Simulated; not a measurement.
# V2Cl2O2, a composed functional: a self-consistent calculation at fixed positions

Program: an electronic-structure code (development build), plane waves with its own PAW datasets. The cell is strained, with displaced atoms. It was generated, and needn't be a real material.

## Input

Lengths are in Å, energies in eV and positions fractional. Keys for the starting density, mixing and convergence are left out.

```yaml
crystal:
  lattice:
    - [3.825939, -0.021475, 0.142872]
    - [-0.018748, 3.078949, 0.035413]
    - [0.298974, 0.084884, 7.877576]
  atoms:
    - { symbol: V, position: [0.982546, 0.501598, 0.103656], spin: 2.0 }
    - { symbol: V, position: [0.509057, 0.978201, 0.877673], spin: -2.0 }
    - { symbol: Cl, position: [0.021641, 0.019406, 0.329471] }
    - { symbol: Cl, position: [0.512387, 0.490291, 0.677775] }
    - { symbol: O, position: [0.981872, 0.986787, 0.963527] }
    - { symbol: O, position: [0.516184, 0.491408, 0.038689] }
kpoints:
  mp_grid: { grid: [5, 6, 3], shift: [0, 0, 0] }
magnetization:
  spin_polarized: true
scf:
  occupations: { method: fermi_dirac }
hamiltonian:
  pseudopotentials: { kind: paw }
  xc:
    exchange: pbe
    correlation: pbe
    exx: { coeff: 0.337, omega: 0.261 }
basis:
  ecutwfc: 420
```

## Result

- Free energy: -9124.6040 eV per cell, -1520.7673 eV per atom (its zero depends on the PAW datasets)
- Energy extrapolated to zero smearing: -9124.6040 eV per cell
- Valence electrons: 52
- k-points at the start of the run: 46
- Spin: collinear
- Total spin moment of the cell: about 0.0 μB

Electrons near each atom are the smooth valence density's integral over a sphere (radii in Å: V 1.40, Cl 1.28, O 0.95). The spheres may overlap, only waves up to 11 Å⁻¹ are summed, and the values aren't ionic charges. The spin moments are the program's own, from other spheres that don't overlap.

| Atom | Electrons | Spin moment, μB |
|---|---|---|
| V 1 | 13.07 | 1.43 |
| V 2 | 12.89 | -1.49 |
| Cl 3 | 6.34 | 0.01 |
| Cl 4 | 6.44 | -0.01 |
| O 5 | 5.93 | 0.03 |
| O 6 | 5.89 | -0.02 |

Long-wave Fourier components of the smooth valence density, as its integral over the cell times exp(-iG·r), in electrons:

| h k l | d, Å | Re | Im |
|---|---|---|---|
| 0 0 1 | 7.859 | 23.4 | 1.04 |
| 0 0 2 | 3.930 | 6.57 | 0.54 |
| 1 0 0 | 3.817 | -0.10 | 2.39 |
| 1 0 1 | 3.540 | -0.10 | -14.8 |
| 1 0 -1 | 3.336 | 1.00 | 18.6 |
| 0 1 0 | 3.078 | -0.13 | 0.67 |
| 0 1 1 | 2.889 | -1.84 | 7.65 |
| 1 0 2 | 2.848 | 3.10 | -5.28 |
| 0 1 -1 | 2.844 | 0.21 | -5.16 |
| 1 0 -2 | 2.640 | 1.20 | 7.54 |
| 0 0 3 | 2.620 | 4.07 | -1.92 |
| 0 1 2 | 2.451 | -2.37 | 21.6 |
| 1 -1 0 | 2.412 | -1.31 | -0.32 |
| 0 1 -2 | 2.397 | -0.38 | -20.2 |

This state isn't known to be the ground state.
